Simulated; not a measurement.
# Pd4Pb2Nd4, PBE: a self-consistent calculation at fixed positions

Program: an electronic-structure code (development build), plane waves with its own PAW datasets. The cell is a known structure type with other elements put in, at an estimated volume. It was generated, and needn't be a real material.

## Input

Lengths are in Å, energies in eV and positions fractional. Keys for the starting density, mixing and convergence are left out.

```yaml
crystal:
  lattice:
    - [7.9192011, 0.0, 0.0]
    - [0.0, 7.9192011, 0.0]
    - [0.0, 0.0, 3.91791873]
  atoms:
    - { symbol: Pd, position: [0.3767, 0.8767, 0.0] }
    - { symbol: Pd, position: [0.1233, 0.3767, 0.0] }
    - { symbol: Pd, position: [0.6233, 0.1233, 0.0] }
    - { symbol: Pd, position: [0.8767, 0.6233, 0.0] }
    - { symbol: Pb, position: [0.0, 0.0, 0.0] }
    - { symbol: Pb, position: [0.5, 0.5, 0.0] }
    - { symbol: Nd, position: [0.1778, 0.6778, 0.5] }
    - { symbol: Nd, position: [0.3222, 0.1778, 0.5] }
    - { symbol: Nd, position: [0.8222, 0.3222, 0.5] }
    - { symbol: Nd, position: [0.6778, 0.8222, 0.5] }
kpoints:
  mp_grid: { grid: [3, 3, 5], shift: [0.5, 0.5, 0.0] }
magnetization:
  spin_polarized: true
scf:
  occupations: { method: fermi_dirac }
hamiltonian:
  pseudopotentials: { kind: paw }
  xc: pbe
basis:
  ecutwfc: 420
```

## Result

- Free energy: -81035.8370 eV per cell, -8103.5837 eV per atom (its zero depends on the PAW datasets)
- Energy extrapolated to zero smearing: -81035.5669 eV per cell
- Valence electrons: 156
- k-points at the start of the run: 23 (the crystal's symmetry wasn't imposed)
- Spin: collinear
- Total spin moment of the cell: about 13.5 μB

Electrons near each atom are the smooth valence density's integral over a sphere (radii in Å: Pd 1.40, Pb 1.40, Nd 1.40). The spheres may overlap, only waves up to 11 Å⁻¹ are summed, and the values aren't ionic charges. The spin moments are the program's own, from other spheres that don't overlap.

| Atom | Electrons | Spin moment, μB |
|---|---|---|
| Pd 1 | 17.31 | -0.04 |
| Pd 2 | 17.31 | -0.04 |
| Pd 3 | 17.31 | -0.04 |
| Pd 4 | 17.31 | -0.04 |
| Pb 5 | 12.07 | -0.02 |
| Pb 6 | 12.07 | -0.02 |
| Nd 7 | 11.55 | 3.24 |
| Nd 8 | 11.55 | 3.24 |
| Nd 9 | 11.55 | 3.24 |
| Nd 10 | 11.55 | 3.24 |

Long-wave Fourier components of the smooth valence density, as its integral over the cell times exp(-iG·r), in electrons:

| h k l | d, Å | Re | Im |
|---|---|---|---|
| 1 1 0 | 5.600 | -17.7 | 0.00 |
| 1 -1 0 | 5.600 | -17.7 | 0.00 |
| 0 2 0 | 3.960 | -1.24 | 0.00 |
| 2 0 0 | 3.960 | -1.24 | 0.00 |
| 0 0 1 | 3.918 | 39.9 | 0.00 |
| 1 2 0 | 3.542 | 14.3 | 0.00 |
| 1 -2 0 | 3.542 | -14.3 | 0.00 |
| 2 1 0 | 3.542 | -14.3 | 0.00 |
| 2 -1 0 | 3.542 | 14.3 | 0.00 |
| 1 1 1 | 3.210 | -3.60 | 0.00 |
| 1 1 -1 | 3.210 | -3.60 | 0.00 |
| 1 -1 1 | 3.210 | -3.60 | 0.00 |
| 1 -1 -1 | 3.210 | -3.60 | 0.00 |
| 2 2 0 | 2.800 | 23.0 | 0.00 |

This state isn't known to be the ground state. An open f shell has many self-consistent states, and a run often ends in a higher one.
